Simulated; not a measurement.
# O3Sn2K2, a composed functional: a self-consistent calculation at fixed positions

Program: an electronic-structure code (development build), plane waves with its own PAW datasets. The cell is disordered. It was generated, and needn't be a real material.

## Input

Lengths are in Å, energies in eV and positions fractional. Keys for the starting density, mixing and convergence are left out.

```yaml
crystal:
  lattice:
    - [4.566051, -0.824354, 0.877226]
    - [-0.228682, 6.219899, 0.054048]
    - [-1.023688, 0.574123, 5.291546]
  atoms:
    - { symbol: O, position: [0.621711, 0.144295, 0.369271] }
    - { symbol: O, position: [0.997325, 0.718002, 0.035296] }
    - { symbol: O, position: [0.921983, 0.411874, 0.424949] }
    - { symbol: Sn, position: [0.62739, 0.117734, 0.939113] }
    - { symbol: Sn, position: [0.148361, 0.439654, 0.815449] }
    - { symbol: K, position: [0.479791, 0.632363, 0.293979] }
    - { symbol: K, position: [0.081056, 0.978308, 0.581479] }
kpoints:
  mp_grid: { grid: [4, 3, 4], shift: [0.5, 0.0, 0.0] }
magnetization:
  spin_polarized: false
scf:
  occupations: { method: fermi_dirac, width: 0.1441 }
  lower_state_search: "off"
hamiltonian:
  pseudopotentials: { kind: paw }
  xc: { exchange: { rpw86: 0.15, pbe: 0.85 }, correlation: lda }
total_charge: 2
basis:
  ecutwfc: 420
```

## Result

- Free energy: -17034.4234 eV per cell, -2433.4891 eV per atom (its zero depends on the PAW datasets)
- Energy extrapolated to zero smearing: -17034.3088 eV per cell
- Valence electrons: 62
- k-points at the start of the run: 24
- Spin: not polarised

Electrons near each atom are the smooth valence density's integral over a sphere (radii in Å: O 0.95, Sn 1.40, K 1.40). The spheres may overlap, only waves up to 11 Å⁻¹ are summed, and the values aren't ionic charges.

| Atom | Electrons |
|---|---|
| O 1 | 5.31 |
| O 2 | 5.31 |
| O 3 | 5.28 |
| Sn 4 | 11.84 |
| Sn 5 | 11.92 |
| K 6 | 7.83 |
| K 7 | 7.84 |

Long-wave Fourier components of the smooth valence density, as its integral over the cell times exp(-iG·r), in electrons:

| h k l | d, Å | Re | Im |
|---|---|---|---|
| 0 1 0 | 6.044 | -2.34 | -7.53 |
| 0 0 1 | 5.380 | 3.46 | 3.26 |
| 1 0 0 | 4.618 | 4.46 | 1.26 |
| 0 1 1 | 4.281 | 6.62 | 1.85 |
| 1 -1 0 | 4.103 | -14.8 | 6.02 |
| 0 1 -1 | 3.799 | -7.13 | -0.69 |
| 1 0 1 | 3.514 | 5.25 | 11.6 |
| 1 0 -1 | 3.494 | -11.4 | -8.59 |
| 1 -1 -1 | 3.390 | -4.03 | 1.74 |
| 1 1 0 | 3.349 | -1.34 | 13.1 |
| 1 -1 1 | 3.149 | -10.2 | 0.65 |
| 0 2 0 | 3.022 | 7.87 | -8.30 |
| 1 1 1 | 2.938 | -13.8 | 9.27 |
| 1 -2 0 | 2.810 | -5.23 | -24.8 |

This state isn't known to be the ground state.
